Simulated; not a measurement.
# Gd, a composed functional: a self-consistent calculation at fixed positions

Program: an electronic-structure code (development build), plane waves with its own PAW datasets. The cell matches entry 1522526 of the Crystallography Open Database, at 0.977 times its volume per atom.

## Input

Lengths are in Å, energies in eV and positions fractional. Keys for the starting density, mixing and convergence are left out.

```yaml
crystal:
  lattice:
    - [-2.009365, 2.009365, 2.009365]
    - [2.009365, -2.009365, 2.009365]
    - [2.009365, 2.009365, -2.009365]
  atoms:
    - { symbol: Gd, position: [0.0, 0.0, 0.0], spin: 7.0 }
kpoints:
  mp_grid: { grid: [4, 4, 4], shift: [0, 0, 0] }
magnetization:
  spin_polarized: true
scf:
  occupations: { method: fermi_dirac, width: 0.0145 }
hamiltonian:
  pseudopotentials: { kind: paw }
  xc: { exchange: pbe, correlation: pbe, exx: { coeff: 0.116 } }
basis:
  ecutwfc: 420
```

## Result

The hybrid ran on the mesh above. Its free energy and density were then corrected to a 6×6×6 mesh, by adding the change that a PBE run showed between the two meshes.

- Free energy: -9332.5135 eV per cell, -9332.5135 eV per atom (its zero depends on the PAW datasets)
- Valence electrons: 18
- k-points at the start of the run: 8
- Spin: collinear
- Total spin moment of the cell: about 7.8 μB

Electrons near each atom are the smooth valence density's integral over a sphere (radii in Å: Gd 1.40). The spheres may overlap, only waves up to 11 Å⁻¹ are summed, and the values aren't ionic charges. The spin moments are the program's own, from other spheres that don't overlap.

| Atom | Electrons | Spin moment, μB |
|---|---|---|
| Gd 1 | 15.70 | 7.38 |

Long-wave Fourier components of the smooth valence density, as its integral over the cell times exp(-iG·r), in electrons:

| h k l | d, Å | Re | Im |
|---|---|---|---|
| 0 0 1 | 2.842 | 9.82 | 0.00 |
| 0 1 0 | 2.842 | 9.82 | 0.00 |
| 0 1 -1 | 2.842 | 9.82 | 0.00 |
| 1 0 0 | 2.842 | 9.82 | 0.00 |
| 1 0 -1 | 2.842 | 9.82 | 0.00 |
| 1 -1 0 | 2.842 | 9.82 | 0.00 |
| 1 1 -1 | 2.009 | 6.62 | 0.00 |
| 1 -1 1 | 2.009 | 6.62 | 0.00 |
| 1 -1 -1 | 2.009 | 6.62 | 0.00 |
| 0 1 1 | 1.641 | 4.46 | 0.00 |
| 0 1 -2 | 1.641 | 4.46 | 0.00 |
| 0 2 -1 | 1.641 | 4.46 | 0.00 |
| 1 0 1 | 1.641 | 4.46 | 0.00 |
| 1 0 -2 | 1.641 | 4.46 | 0.00 |

This state isn't known to be the ground state.
